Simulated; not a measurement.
# Ge2BLi4, r2SCAN: a self-consistent calculation at fixed positions

Program: an electronic-structure code (development build), plane waves with its own PAW datasets. The cell is strained, with displaced atoms. It was generated, and needn't be a real material.

## Input

Lengths are in Å, energies in eV and positions fractional. Keys for the starting density, mixing and convergence are left out.

```yaml
crystal:
  lattice:
    - [4.558946, 0.011139, 0.075858]
    - [-2.269827, 3.791907, -0.027478]
    - [-2.1724, 1.276779, 5.957112]
  atoms:
    - { symbol: Ge, position: [0.388286, 0.588494, 0.236496] }
    - { symbol: Ge, position: [0.22781, 0.777848, 0.733999] }
    - { symbol: B, position: [0.148576, 0.881804, 0.400727] }
    - { symbol: Li, position: [0.863442, 0.157597, 0.460586] }
    - { symbol: Li, position: [0.72126, 0.325387, 0.11831] }
    - { symbol: Li, position: [0.049955, 0.078359, 0.999369] }
    - { symbol: Li, position: [0.554787, 0.492194, 0.630925] }
kpoints:
  mp_grid: { grid: [5, 5, 3], shift: [0.0, 0.0, 0.0] }
magnetization:
  spin_polarized: false
scf:
  occupations: { method: fermi_dirac }
  lower_state_search: "off"
hamiltonian:
  pseudopotentials: { kind: paw }
  xc: r2scan
basis:
  ecutwfc: 500
```

## Result

- Free energy: -9581.5265 eV per cell, -1368.7895 eV per atom (its zero depends on the PAW datasets)
- Energy extrapolated to zero smearing: -9581.4797 eV per cell
- Valence electrons: 43
- k-points at the start of the run: 38
- Spin: not polarised

Electrons near each atom are the smooth valence density's integral over a sphere (radii in Å: Ge 1.40, B 1.15, Li 1.40). The spheres may overlap, only waves up to 11 Å⁻¹ are summed, and the values aren't ionic charges.

| Atom | Electrons |
|---|---|
| Ge 1 | 12.89 |
| Ge 2 | 13.06 |
| B 3 | 2.45 |
| Li 4 | 2.81 |
| Li 5 | 2.74 |
| Li 6 | 2.69 |
| Li 7 | 2.91 |

Long-wave Fourier components of the smooth valence density, as its integral over the cell times exp(-iG·r), in electrons:

| h k l | d, Å | Re | Im |
|---|---|---|---|
| 0 0 1 | 5.989 | -2.00 | -1.86 |
| 1 0 0 | 3.852 | -4.69 | -15.8 |
| 1 -1 -1 | 3.790 | -11.4 | 11.7 |
| 0 1 0 | 3.711 | -6.04 | 12.9 |
| 1 -1 0 | 3.612 | -5.29 | 5.47 |
| 1 0 -1 | 3.548 | -4.01 | -7.00 |
| 0 1 1 | 3.505 | -6.21 | 6.83 |
| 1 0 1 | 2.999 | 3.95 | 7.12 |
| 0 0 2 | 2.994 | -15.3 | -5.11 |
| 1 -1 -2 | 2.907 | 7.54 | -5.31 |
| 0 1 -1 | 2.892 | 4.82 | -9.85 |
| 1 -1 1 | 2.678 | 12.2 | -8.76 |
| 0 1 2 | 2.617 | 9.52 | -10.5 |
| 1 0 -2 | 2.606 | 8.68 | 10.7 |

This state isn't known to be the ground state.
